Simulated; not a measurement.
# In2Co3S2, r2SCAN +U: a self-consistent calculation at fixed positions

Program: an electronic-structure code (development build), plane waves with its own PAW datasets. The cell matches entry 7221270 of the Crystallography Open Database, at 0.970 times its volume per atom.

## Input

Lengths are in Å, energies in eV and positions fractional. Keys for the starting density, mixing and convergence are left out.

```yaml
crystal:
  lattice:
    - [5.43729264, 0.0, 0.0]
    - [2.89017577, 4.6055495, 0.0]
    - [2.89017577, 1.59842407, 4.31926784]
  atoms:
    - { symbol: In, position: [0.0, 0.0, 0.0], spin: 0.0 }
    - { symbol: Co, position: [0.5, 0.0, 0.0], spin: 3.0 }
    - { symbol: Co, position: [0.0, 0.5, 0.0], spin: 3.0 }
    - { symbol: Co, position: [0.0, 0.0, 0.5], spin: 3.0 }
    - { symbol: S, position: [0.279, 0.279, 0.279], spin: 0.0 }
    - { symbol: S, position: [0.721, 0.721, 0.721], spin: 0.0 }
    - { symbol: In, position: [0.5, 0.5, 0.5], spin: 0.0 }
kpoints:
  mp_grid: { grid: [4, 4, 4], shift: [0.0, 0.0, 0.0] }
magnetization:
  spin_polarized: true
scf:
  occupations: { method: cold, width: 0.101 }
hamiltonian:
  pseudopotentials: { kind: paw }
  xc: r2scan
  hubbard:
    projectors: all-electron-ortho-atomic
    sites: [{ species: Co, l: d, u_eff: 6.7 }]
basis:
  ecutwfc: 500
```

## Result

- Free energy: -28423.1995 eV per cell, -4060.4571 eV per atom (its zero depends on the PAW datasets)
- Energy extrapolated to zero smearing: -28423.2003 eV per cell
- Valence electrons: 89
- k-points at the start of the run: 36 (the crystal's symmetry wasn't imposed)
- Spin: collinear
- Total spin moment of the cell: about 4.7 μB

Electrons near each atom are the smooth valence density's integral over a sphere (radii in Å: In 1.40, Co 1.39, S 1.32). The spheres may overlap, only waves up to 11 Å⁻¹ are summed, and the values aren't ionic charges. The spin moments are the program's own, from other spheres that don't overlap.

| Atom | Electrons | Spin moment, μB |
|---|---|---|
| In 1 | 11.49 | -0.09 |
| Co 2 | 17.17 | 1.66 |
| Co 3 | 17.17 | 1.66 |
| Co 4 | 17.17 | 1.66 |
| S 5 | 5.73 | -0.10 |
| S 6 | 5.73 | -0.10 |
| In 7 | 11.65 | -0.02 |

Long-wave Fourier components of the smooth valence density, as its integral over the cell times exp(-iG·r), in electrons:

| h k l | d, Å | Re | Im |
|---|---|---|---|
| 1 1 1 | 4.509 | -39.8 | 0.00 |
| 0 1 0 | 4.319 | 13.1 | 0.00 |
| 1 0 0 | 4.319 | 13.1 | 0.00 |
| 0 0 1 | 4.319 | 13.1 | 0.00 |
| 0 1 1 | 3.780 | -2.69 | 0.00 |
| 1 0 1 | 3.780 | -2.69 | 0.00 |
| 1 1 0 | 3.780 | -2.69 | 0.00 |
| 1 2 1 | 2.716 | 4.95 | 0.00 |
| 2 1 1 | 2.716 | 4.95 | 0.00 |
| 1 1 2 | 2.716 | 4.95 | 0.00 |
| 1 -1 0 | 2.631 | 5.65 | 0.00 |
| 0 1 -1 | 2.631 | 5.65 | 0.00 |
| 1 0 -1 | 2.631 | 5.65 | 0.00 |
| 1 2 2 | 2.326 | 8.32 | 0.00 |

This state isn't known to be the ground state.
